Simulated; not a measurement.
# H2O4In2, PBE: a self-consistent calculation at fixed positions

Program: an electronic-structure code (development build), plane waves with its own PAW datasets. The cell matches entry 1527723 of the Crystallography Open Database, at 1.034 times its volume per atom.

## Input

Lengths are in Å, energies in eV and positions fractional. Keys for the starting density, mixing and convergence are left out.

```yaml
crystal:
  lattice:
    - [5.318947, 0.0, 0.0]
    - [0.0, 4.611103, 0.0]
    - [0.0, 0.0, 3.306646]
  atoms:
    - { symbol: H, position: [0.52, 0.213, 0.0] }
    - { symbol: H, position: [0.02, 0.787, 0.5] }
    - { symbol: O, position: [0.636, 0.018, 0.0] }
    - { symbol: O, position: [0.136, 0.982, 0.5] }
    - { symbol: O, position: [0.362, 0.478, 0.0] }
    - { symbol: O, position: [0.862, 0.522, 0.5] }
    - { symbol: In, position: [0.0, 0.26438, 0.0] }
    - { symbol: In, position: [0.5, 0.73562, 0.5] }
kpoints:
  mp_grid: { grid: [4, 4, 5], shift: [0.0, 0.5, 0.0] }
magnetization:
  spin_polarized: false
scf:
  occupations: { method: fermi_dirac }
  lower_state_search: "off"
hamiltonian:
  pseudopotentials: { kind: paw }
  xc: pbe
basis:
  ecutwfc: 420
```

## Result

- Free energy: -13498.1915 eV per cell, -1687.2739 eV per atom (its zero depends on the PAW datasets)
- Energy extrapolated to zero smearing: -13498.1915 eV per cell
- Valence electrons: 52
- k-points at the start of the run: 18
- Spin: not polarised

Electrons near each atom are the smooth valence density's integral over a sphere (radii in Å: H 0.66, O 0.95, In 1.40). The spheres may overlap, only waves up to 11 Å⁻¹ are summed, and the values aren't ionic charges.

| Atom | Electrons |
|---|---|
| H 1 | 0.85 |
| H 2 | 0.85 |
| O 3 | 5.79 |
| O 4 | 5.79 |
| O 5 | 5.70 |
| O 6 | 5.70 |
| In 7 | 11.57 |
| In 8 | 11.57 |

Long-wave Fourier components of the smooth valence density, as its integral over the cell times exp(-iG·r), in electrons:

| h k l | d, Å | Re | Im |
|---|---|---|---|
| 0 1 0 | 4.611 | -1.49 | 0.00 |
| 1 1 0 | 3.484 | -0.03 | -14.0 |
| 1 -1 0 | 3.484 | 0.03 | 14.0 |
| 1 0 1 | 2.808 | 1.98 | 0.00 |
| 1 0 -1 | 2.808 | 1.98 | 0.00 |
| 0 1 1 | 2.687 | 0.00 | -16.6 |
| 0 1 -1 | 2.687 | 0.00 | -16.6 |
| 2 0 0 | 2.659 | 11.9 | -0.24 |
| 1 1 1 | 2.398 | -1.37 | 11.4 |
| 1 1 -1 | 2.398 | -1.37 | 11.4 |
| 1 -1 1 | 2.398 | -1.37 | 11.4 |
| 1 -1 -1 | 2.398 | -1.37 | 11.4 |
| 0 2 0 | 2.306 | 1.88 | 0.00 |
| 2 1 0 | 2.304 | -0.70 | -14.2 |

This state isn't known to be the ground state.
